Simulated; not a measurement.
# Ni6S6Tl3, PBE +U: a self-consistent calculation at fixed positions

Program: an electronic-structure code (development build), plane waves with its own PAW datasets. The cell is a slab in vacuum. It was generated, and needn't be a real material.

## Input

Lengths are in Å, energies in eV and positions fractional. Keys for the starting density, mixing and convergence are left out.

```yaml
crystal:
  lattice:
    - [6.978897, 0.0, 0.0]
    - [0.859442, -3.751512, 0.0]
    - [0.0, 0.0, 27.42156136]
  atoms:
    - { symbol: Ni, position: [0.509883, 0.217778, 0.30997506], spin: 2.0 }
    - { symbol: Ni, position: [0.668305, 0.161523, 0.44551971], spin: -2.0 }
    - { symbol: Ni, position: [0.857204, 0.996171, 0.57386142], spin: 2.0 }
    - { symbol: Ni, position: [0.596738, 0.713675, 0.37841091], spin: -2.0 }
    - { symbol: Ni, position: [0.755208, 0.608931, 0.50864249], spin: -2.0 }
    - { symbol: Ni, position: [0.944574, 0.485258, 0.63895229], spin: 2.0 }
    - { symbol: S, position: [0.386157, 0.291501, 0.38998891] }
    - { symbol: S, position: [0.555805, 0.201421, 0.52345264] }
    - { symbol: S, position: [0.740822, 0.074934, 0.65334708] }
    - { symbol: S, position: [0.869319, 0.54903, 0.42612543] }
    - { symbol: S, position: [0.060629, 0.42441, 0.55994013] }
    - { symbol: S, position: [0.229575, 0.329724, 0.69002495] }
    - { symbol: Tl, position: [0.048957, 0.970355, 0.34430201] }
    - { symbol: Tl, position: [0.217101, 0.892498, 0.47267211] }
    - { symbol: Tl, position: [0.39286, 0.741118, 0.60862173] }
kpoints:
  mp_grid: { grid: [3, 5, 1], shift: [0.5, 0.0, 0.0] }
magnetization:
  spin_polarized: true
scf:
  occupations: { method: gaussian, width: 0.0232 }
hamiltonian:
  pseudopotentials: { kind: paw }
  xc: pbe
  hubbard:
    projectors: all-electron-ortho-atomic
    sites: [{ species: Ni, l: d, u_eff: 5.56 }]
efield:
  axis: 3
  dipole_correction: true
  amplitude: -0.113
basis:
  ecutwfc: 420
```

## Result

- Free energy: -74770.9197 eV per cell, -4984.7280 eV per atom (its zero depends on the PAW datasets)
- Energy extrapolated to zero smearing: -74770.9188 eV per cell
- Valence electrons: 183
- k-points at the start of the run: 8
- Spin: collinear
- Total spin moment of the cell: about 1.7 μB

Electrons near each atom are the smooth valence density's integral over a sphere (radii in Å: Ni 1.38, S 1.32, Tl 1.40). The spheres may overlap, only waves up to 11 Å⁻¹ are summed, and the values aren't ionic charges. The spin moments are the program's own, from other spheres that don't overlap.

| Atom | Electrons | Spin moment, μB |
|---|---|---|
| Ni 1 | 17.07 | 1.01 |
| Ni 2 | 17.65 | -1.00 |
| Ni 3 | 17.58 | 0.97 |
| Ni 4 | 17.49 | -0.91 |
| Ni 5 | 17.55 | -1.04 |
| Ni 6 | 17.40 | 1.43 |
| S 7 | 5.35 | 0.06 |
| S 8 | 5.37 | -0.09 |
| S 9 | 5.23 | 0.09 |
| S 10 | 5.39 | -0.07 |
| S 11 | 5.36 | 0.04 |
| S 12 | 4.96 | 0.50 |
| Tl 13 | 11.15 | 0.01 |
| Tl 14 | 11.17 | 0.01 |
| Tl 15 | 11.13 | 0.03 |

Long-wave Fourier components of the smooth valence density, as its integral over the cell times exp(-iG·r), in electrons:

| h k l | d, Å | Re | Im |
|---|---|---|---|
| 0 0 1 | 27.422 | -139 | -10.0 |
| 0 0 2 | 13.711 | 44.4 | 6.40 |
| 0 0 3 | 9.140 | 24.4 | 6.28 |
| 0 0 4 | 6.855 | -31.3 | -10.8 |
| 1 0 0 | 6.803 | -8.00 | 40.1 |
| 1 0 1 | 6.603 | 4.22 | -4.78 |
| 1 0 -1 | 6.603 | 1.02 | -69.5 |
| 1 0 2 | 6.094 | 4.75 | -10.4 |
| 1 0 -2 | 6.094 | 6.37 | 65.9 |
| 0 0 5 | 5.484 | 2.54 | -0.57 |
| 1 0 3 | 5.457 | -5.03 | 5.57 |
| 1 0 -3 | 5.457 | -3.63 | -32.6 |
| 1 0 4 | 4.829 | -4.20 | 1.07 |
| 1 0 -4 | 4.829 | -4.94 | -0.29 |

A later search on this cell and these settings reached a state 4.2 meV per atom lower, so the state above isn't the ground state.
